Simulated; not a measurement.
# TlBiCd2I2Se4, Hartree-Fock: a self-consistent calculation at fixed positions

Program: an electronic-structure code (development build), plane waves with its own PAW datasets. The cell is a crystal's, with a point defect. It was generated, and needn't be a real material.

## Input

Lengths are in Å, energies in eV and positions fractional. Keys for the starting density, mixing and convergence are left out.

```yaml
crystal:
  lattice:
    - [0.074886, 4.236824, 0.012119]
    - [7.04124, -1.996409, -0.091824]
    - [0.290249, -0.026669, -10.490456]
  atoms:
    - { symbol: Tl, position: [0.252871, 0.579171, 0.304248] }
    - { symbol: Bi, position: [0.749654, 0.435094, 0.684315] }
    - { symbol: Cd, position: [0.009205, 0.999618, 0.499809] }
    - { symbol: Cd, position: [0.004641, 0.011385, 0.986391] }
    - { symbol: I, position: [0.353701, 0.731557, 0.921755] }
    - { symbol: I, position: [0.62688, 0.267451, 0.079203] }
    - { symbol: Se, position: [0.943133, 0.838925, 0.267769] }
    - { symbol: Se, position: [0.063858, 0.135317, 0.751429] }
    - { symbol: Se, position: [0.319933, 0.716373, 0.561272] }
    - { symbol: Se, position: [0.657766, 0.272846, 0.426985] }
kpoints:
  mp_grid: { grid: [3, 2, 1], shift: [0, 0, 0] }
magnetization:
  spin_polarized: false
scf:
  occupations: { method: fermi_dirac }
hamiltonian:
  pseudopotentials: { kind: paw }
  xc: hf
total_charge: 1
basis:
  ecutwfc: 420
```

## Result

The hybrid ran on the mesh above. Its free energy and density were then corrected to a 5×3×2 mesh, by adding the change that a PBE run showed between the two meshes.

- Free energy: -76594.1663 eV per cell, -7659.4166 eV per atom (its zero depends on the PAW datasets)
- Valence electrons: 165
- k-points at the start of the run: 4
- Spin: not polarised

Electrons near each atom are the smooth valence density's integral over a sphere (radii in Å: Tl 1.40, Bi 1.40, Cd 1.40, I 1.40, Se 1.40). The spheres may overlap, only waves up to 11 Å⁻¹ are summed, and the values aren't ionic charges.

| Atom | Electrons |
|---|---|
| Tl 1 | 10.89 |
| Bi 2 | 12.33 |
| Cd 3 | 18.42 |
| Cd 4 | 18.49 |
| I 5 | 15.08 |
| I 6 | 15.10 |
| Se 7 | 14.85 |
| Se 8 | 14.94 |
| Se 9 | 14.84 |
| Se 10 | 14.87 |

Long-wave Fourier components of the smooth valence density, as its integral over the cell times exp(-iG·r), in electrons:

| h k l | d, Å | Re | Im |
|---|---|---|---|
| 0 0 1 | 10.486 | -10.8 | 2.00 |
| 0 1 0 | 7.070 | 23.8 | 0.06 |
| 0 1 1 | 5.974 | 15.2 | -0.96 |
| 0 1 -1 | 5.757 | 1.66 | -4.44 |
| 0 0 2 | 5.243 | 24.9 | 5.48 |
| 0 1 2 | 4.294 | 14.0 | 5.48 |
| 0 1 -2 | 4.133 | 33.6 | -7.77 |
| 1 0 0 | 4.096 | 26.1 | -2.42 |
| 1 -1 0 | 4.018 | 8.19 | -5.75 |
| 1 0 1 | 3.823 | 5.92 | 1.98 |
| 1 0 -1 | 3.809 | -14.1 | -3.88 |
| 1 -1 -1 | 3.774 | 17.7 | 0.11 |
| 1 -1 1 | 3.731 | -8.07 | 6.00 |
| 0 2 0 | 3.535 | -12.0 | -5.01 |

This state isn't known to be the ground state.
